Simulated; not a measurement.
# Eu2As2Ag2, r2SCAN: a self-consistent calculation at fixed positions

Program: an electronic-structure code (development build), plane waves with its own PAW datasets. The cell is strained, with displaced atoms. It was generated, and needn't be a real material.

## Input

Lengths are in Å, energies in eV and positions fractional. Keys for the starting density, mixing and convergence are left out.

```yaml
crystal:
  lattice:
    - [2.288462, 3.98636, -0.037578]
    - [-2.341733, 4.017117, 0.002927]
    - [-0.072714, -0.035915, 8.2648]
  atoms:
    - { symbol: Eu, position: [0.977264, 0.987795, 0.005942] }
    - { symbol: Eu, position: [0.030557, 0.975869, 0.481097] }
    - { symbol: As, position: [0.329246, 0.30906, 0.258469] }
    - { symbol: As, position: [0.67935, 0.669384, 0.749986] }
    - { symbol: Ag, position: [0.32833, 0.3722, 0.756431] }
    - { symbol: Ag, position: [0.653045, 0.695727, 0.245727] }
kpoints:
  mp_grid: { grid: [5, 5, 2], shift: [0.5, 0.5, 0.5] }
magnetization:
  spin_polarized: false
scf:
  occupations: { method: fermi_dirac }
  lower_state_search: standard
hamiltonian:
  pseudopotentials: { kind: paw }
  xc: r2scan
basis:
  ecutwfc: 500
```

## Result

- Free energy: -42487.1662 eV per cell, -7081.1944 eV per atom (its zero depends on the PAW datasets)
- Energy extrapolated to zero smearing: -42486.9971 eV per cell
- Valence electrons: 102
- k-points at the start of the run: 25
- Spin: not polarised

Electrons near each atom are the smooth valence density's integral over a sphere (radii in Å: Eu 1.40, As 1.40, Ag 1.40). The spheres may overlap, only waves up to 11 Å⁻¹ are summed, and the values aren't ionic charges.

| Atom | Electrons |
|---|---|
| Eu 1 | 14.67 |
| Eu 2 | 14.67 |
| As 3 | 14.14 |
| As 4 | 14.06 |
| Ag 5 | 18.13 |
| Ag 6 | 18.17 |

Long-wave Fourier components of the smooth valence density, as its integral over the cell times exp(-iG·r), in electrons:

| h k l | d, Å | Re | Im |
|---|---|---|---|
| 0 0 1 | 8.264 | 0.55 | -2.38 |
| 0 0 2 | 4.132 | -30.3 | 3.66 |
| 0 1 0 | 4.031 | -1.82 | 5.39 |
| 1 1 0 | 4.001 | -4.38 | 3.61 |
| 1 0 0 | 3.984 | -2.97 | -1.21 |
| 0 1 1 | 3.638 | 3.29 | -8.60 |
| 1 0 -1 | 3.617 | -3.88 | 3.82 |
| 1 1 -1 | 3.614 | 7.02 | -0.23 |
| 0 1 -1 | 3.607 | -3.57 | 7.93 |
| 1 1 1 | 3.589 | -7.39 | 5.54 |
| 1 0 1 | 3.562 | 3.77 | 4.23 |
| 0 1 2 | 2.901 | 41.3 | 0.48 |
| 1 0 -2 | 2.897 | 37.0 | -0.84 |
| 1 1 -2 | 2.887 | 43.0 | -0.42 |

This state isn't known to be the ground state.
